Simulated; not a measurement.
# NCH5, LDA: a self-consistent calculation at fixed positions

Program: an electronic-structure code (development build), plane waves with its own PAW datasets. The system is an isolated atom, molecule or cluster in a periodic box.

## Input

Lengths are in Å, energies in eV and positions fractional. Keys for the starting density, mixing and convergence are left out.

```yaml
crystal:
  lattice:
    - [12.684485, 0.0, 0.0]
    - [0.0, 12.80996, 0.0]
    - [0.0, 0.0, 12.540715]
  atoms:
    - { symbol: "N", position: [0.480759894, 0.431657738, 0.529163401] }
    - { symbol: C, position: [0.507840724, 0.528805797, 0.483953928] }
    - { symbol: H, position: [0.412382873, 0.446214396, 0.578765619] }
    - { symbol: H, position: [0.532899349, 0.408343518, 0.582889481] }
    - { symbol: H, position: [0.587617127, 0.524385476, 0.458195055] }
    - { symbol: H, position: [0.459917963, 0.546200924, 0.417110519] }
    - { symbol: H, position: [0.518887996, 0.591656482, 0.54654492] }
kpoints:
  mp_grid: { grid: [1, 1, 1], shift: [0.0, 0.0, 0.0] }
magnetization:
  spin_polarized: false
scf:
  occupations: { method: fermi_dirac }
  lower_state_search: "off"
hamiltonian:
  pseudopotentials: { kind: paw }
  xc: lda
basis:
  ecutwfc: 420
```

## Result

- Free energy: -695.2421 eV per cell, -99.3203 eV per atom (its zero depends on the PAW datasets)
- Energy extrapolated to zero smearing: -695.2421 eV per cell
- Valence electrons: 14
- k-points at the start of the run: 1
- Spin: not polarised

Electrons near each atom are the smooth valence density's integral over a sphere (radii in Å: N 1.02, C 1.06, H 0.66). The spheres may overlap, only waves up to 11 Å⁻¹ are summed, and the values aren't ionic charges.

| Atom | Electrons |
|---|---|
| N 1 | 5.49 |
| C 2 | 4.83 |
| H 3 | 0.85 |
| H 4 | 1.01 |
| H 5 | 0.91 |
| H 6 | 0.90 |
| H 7 | 0.83 |

Long-wave Fourier components of the smooth valence density, as its integral over the cell times exp(-iG·r), in electrons:

| h k l | d, Å | Re | Im |
|---|---|---|---|
| 0 1 0 | 12.810 | -12.7 | -1.30 |
| 1 0 0 | 12.684 | -13.3 | -0.35 |
| 0 0 1 | 12.541 | -13.1 | 0.88 |
| 1 1 0 | 9.013 | 11.6 | 1.53 |
| 1 -1 0 | 9.013 | 12.4 | -0.95 |
| 0 1 1 | 8.961 | 12.7 | 0.52 |
| 0 1 -1 | 8.961 | 11.1 | 1.90 |
| 1 0 1 | 8.918 | 12.7 | -0.54 |
| 1 0 -1 | 8.918 | 12.2 | 1.14 |
| 1 1 1 | 7.319 | -11.8 | -0.83 |
| 1 1 -1 | 7.319 | -9.89 | -1.97 |
| 1 -1 1 | 7.319 | -11.2 | 1.66 |
| 1 -1 -1 | 7.319 | -12.2 | 0.16 |
| 0 2 0 | 6.405 | 9.21 | 2.05 |

This state isn't known to be the ground state.
